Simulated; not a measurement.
# CrCaF6, PBE +U: a self-consistent calculation at fixed positions

Program: an electronic-structure code (development build), plane waves with its own PAW datasets. The cell is strained, with displaced atoms. It was generated, and needn't be a real material.

## Input

Lengths are in Å, energies in eV and positions fractional. Keys for the starting density, mixing and convergence are left out.

```yaml
crystal:
  lattice:
    - [2.718322, 4.669112, 0.050311]
    - [-2.830082, 4.733636, 0.08259]
    - [0.008715, -3.06641, 4.882412]
  atoms:
    - { symbol: Cr, position: [0.999023, 0.990461, 0.983461] }
    - { symbol: Ca, position: [0.490428, 0.480322, 0.478583] }
    - { symbol: F, position: [0.229482, 0.620888, 0.784851] }
    - { symbol: F, position: [0.905275, 0.240154, 0.77188] }
    - { symbol: F, position: [0.615051, 0.913089, 0.746514] }
    - { symbol: F, position: [0.791364, 0.379729, 0.232044] }
    - { symbol: F, position: [0.054328, 0.80315, 0.220928] }
    - { symbol: F, position: [0.368231, 0.066877, 0.215618] }
kpoints:
  mp_grid: { grid: [4, 4, 4], shift: [0.5, 0.5, 0.0] }
magnetization:
  spin_polarized: true
scf:
  occupations: { method: fermi_dirac, width: 0.0156 }
hamiltonian:
  pseudopotentials: { kind: paw }
  xc: pbe
  hubbard:
    projectors: all-electron-ortho-atomic
    sites: [{ species: Cr, l: d, u_eff: 5.23 }]
basis:
  ecutwfc: 420
```

## Result

- Free energy: -10047.4474 eV per cell, -1255.9309 eV per atom (its zero depends on the PAW datasets)
- Energy extrapolated to zero smearing: -10047.4474 eV per cell
- Valence electrons: 66
- k-points at the start of the run: 32
- Spin: collinear
- Total spin moment of the cell: about 2.0 μB

Electrons near each atom are the smooth valence density's integral over a sphere (radii in Å: Cr 1.40, Ca 1.40, F 0.96). The spheres may overlap, only waves up to 11 Å⁻¹ are summed, and the values aren't ionic charges. The spin moments are the program's own, from other spheres that don't overlap.

| Atom | Electrons | Spin moment, μB |
|---|---|---|
| Cr 1 | 13.51 | 1.99 |
| Ca 2 | 8.35 | 0.00 |
| F 3 | 6.66 | -0.06 |
| F 4 | 6.66 | -0.07 |
| F 5 | 6.64 | -0.08 |
| F 6 | 6.65 | -0.07 |
| F 7 | 6.66 | -0.07 |
| F 8 | 6.67 | -0.06 |

Eigenvalues of the Hubbard occupation matrices (spin up; spin down):

- Cr 1 3d: 0.37 0.38 0.40 0.97 0.97; 0.08 0.09 0.11 0.23 0.25

Long-wave Fourier components of the smooth valence density, as its integral over the cell times exp(-iG·r), in electrons:

| h k l | d, Å | Re | Im |
|---|---|---|---|
| 0 0 1 | 4.925 | 9.31 | 0.25 |
| 0 1 0 | 4.620 | 8.31 | 0.12 |
| 1 0 0 | 4.510 | 8.38 | 0.48 |
| 1 1 -1 | 4.443 | 9.36 | -0.65 |
| 1 1 0 | 4.016 | 19.5 | -0.02 |
| 0 1 -1 | 3.997 | 19.4 | 1.27 |
| 1 0 -1 | 3.975 | 20.4 | -1.13 |
| 0 1 1 | 2.968 | 12.3 | 1.41 |
| 1 0 1 | 2.917 | 13.5 | -1.13 |
| 1 1 -2 | 2.866 | 13.3 | -2.60 |
| 1 -1 0 | 2.773 | -0.60 | -0.96 |
| 1 2 -1 | 2.755 | -2.24 | 2.49 |
| 2 1 -1 | 2.701 | 0.20 | -0.20 |
| 1 1 1 | 2.533 | 1.03 | -0.02 |

This state isn't known to be the ground state.
